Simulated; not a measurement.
# Sr2GaTaO6, a composed functional: a self-consistent calculation at fixed positions

Program: an electronic-structure code (development build), plane waves with its own PAW datasets. The cell is strained, with displaced atoms. It was generated, and needn't be a real material.

## Input

Lengths are in Å, energies in eV and positions fractional. Keys for the starting density, mixing and convergence are left out.

```yaml
crystal:
  lattice:
    - [-0.059971, 5.831056, -0.122746]
    - [5.463138, -0.059971, 0.008567]
    - [2.695518, 2.972448, -3.801913]
  atoms:
    - { symbol: Sr, position: [0.758347, 0.265631, 0.492992] }
    - { symbol: Sr, position: [0.269069, 0.750825, 0.489943] }
    - { symbol: Ga, position: [0.983923, 0.003046, 0.988563] }
    - { symbol: Ta, position: [0.473133, 0.502724, 0.0175] }
    - { symbol: O, position: [0.257089, 0.260646, 0.493714] }
    - { symbol: O, position: [0.76345, 0.763857, 0.485439] }
    - { symbol: O, position: [0.248212, 0.26677, 0.00669] }
    - { symbol: O, position: [0.274345, 0.78049, 0.973481] }
    - { symbol: O, position: [0.779671, 0.727306, 0.990211] }
    - { symbol: O, position: [0.736688, 0.221643, 0.005321] }
kpoints:
  mp_grid: { grid: [4, 4, 5], shift: [0.0, 0.0, 0.0] }
magnetization:
  spin_polarized: false
scf:
  occupations: { method: fermi_dirac }
  lower_state_search: "off"
hamiltonian:
  pseudopotentials: { kind: paw }
  xc: { exchange: slater, correlation: lda }
basis:
  ecutwfc: 420
```

## Result

- Free energy: -23622.6034 eV per cell, -2362.2603 eV per atom (its zero depends on the PAW datasets)
- Energy extrapolated to zero smearing: -23622.6034 eV per cell
- Valence electrons: 82
- k-points at the start of the run: 42
- Spin: not polarised

Electrons near each atom are the smooth valence density's integral over a sphere (radii in Å: Sr 1.40, Ga 1.40, Ta 1.40, O 0.95). The spheres may overlap, only waves up to 11 Å⁻¹ are summed, and the values aren't ionic charges.

| Atom | Electrons |
|---|---|
| Sr 1 | 8.08 |
| Sr 2 | 8.09 |
| Ga 3 | 13.40 |
| Ta 4 | 12.47 |
| O 5 | 5.88 |
| O 6 | 5.76 |
| O 7 | 5.76 |
| O 8 | 5.74 |
| O 9 | 5.75 |
| O 10 | 5.71 |

Long-wave Fourier components of the smooth valence density, as its integral over the cell times exp(-iG·r), in electrons:

| h k l | d, Å | Re | Im |
|---|---|---|---|
| 1 0 1 | 4.699 | 2.00 | 1.25 |
| 1 0 0 | 4.502 | 1.17 | -0.32 |
| 0 1 0 | 4.417 | 1.72 | -0.01 |
| 0 1 1 | 4.407 | 1.58 | 1.59 |
| 1 -1 0 | 4.027 | 16.2 | 2.57 |
| 1 1 1 | 3.943 | 16.3 | 3.04 |
| 0 0 1 | 3.742 | 16.3 | -0.70 |
| 2 0 1 | 2.913 | 14.8 | 3.72 |
| 1 -1 1 | 2.787 | 14.2 | 0.45 |
| 1 1 2 | 2.753 | 14.0 | 2.58 |
| 0 2 1 | 2.731 | 14.7 | -2.54 |
| 1 -1 -1 | 2.698 | 13.2 | 1.71 |
| 1 1 0 | 2.677 | 13.3 | 1.92 |
| 2 -1 1 | 2.482 | 3.72 | 0.76 |

This state isn't known to be the ground state.
